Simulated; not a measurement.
# ReSe, PBE: a self-consistent calculation at fixed positions

Program: an electronic-structure code (development build), plane waves with its own PAW datasets. The cell is a known structure type with other elements put in, then strained and with its atoms displaced. It was generated, and needn't be a real material.

## Input

Lengths are in Å, energies in eV and positions fractional. Keys for the starting density, mixing and convergence are left out.

```yaml
crystal:
  lattice:
    - [0.051448, 3.133581, 3.194504]
    - [2.93363, 0.170524, 3.075428]
    - [3.015125, 3.095999, 0.089029]
  atoms:
    - { symbol: Re, position: [0.992828, 0.001643, 0.014342] }
    - { symbol: Se, position: [0.285923, 0.195426, 0.248162] }
kpoints:
  mp_grid: { grid: [5, 5, 5], shift: [0.5, 0.0, 0.0] }
magnetization:
  spin_polarized: false
scf:
  occupations: { method: methfessel_paxton, width: 0.0241 }
  lower_state_search: "off"
hamiltonian:
  pseudopotentials: { kind: paw }
  xc: pbe
basis:
  ecutwfc: 420
```

## Result

- Free energy: -16334.3400 eV per cell, -8167.1700 eV per atom (its zero depends on the PAW datasets)
- Energy extrapolated to zero smearing: -16334.3400 eV per cell
- Valence electrons: 31
- k-points at the start of the run: 63
- Spin: not polarised

Electrons near each atom are the smooth valence density's integral over a sphere (radii in Å: Re 1.40, Se 1.40). The spheres may overlap, only waves up to 11 Å⁻¹ are summed, and the values aren't ionic charges.

| Atom | Electrons |
|---|---|
| Re 1 | 13.30 |
| Se 2 | 15.08 |

Long-wave Fourier components of the smooth valence density, as its integral over the cell times exp(-iG·r), in electrons:

| h k l | d, Å | Re | Im |
|---|---|---|---|
| 1 1 1 | 3.605 | 8.13 | 11.4 |
| 1 0 0 | 3.522 | 6.82 | -11.1 |
| 0 0 1 | 3.473 | 9.47 | -12.6 |
| 0 1 0 | 3.346 | 12.9 | -10.9 |
| 1 1 0 | 3.085 | -2.46 | -0.96 |
| 1 0 1 | 3.022 | -2.34 | 1.93 |
| 0 1 1 | 2.946 | -2.00 | -4.50 |
| 2 1 1 | 2.236 | 14.1 | -0.89 |
| 1 1 2 | 2.159 | 13.5 | 0.40 |
| 1 0 -1 | 2.144 | 13.2 | -1.24 |
| 1 2 1 | 2.118 | 12.4 | 3.39 |
| 0 1 -1 | 2.089 | 12.6 | 3.03 |
| 1 -1 0 | 2.064 | 11.6 | -4.04 |
| 2 2 1 | 1.886 | 5.90 | -7.11 |

This state isn't known to be the ground state.
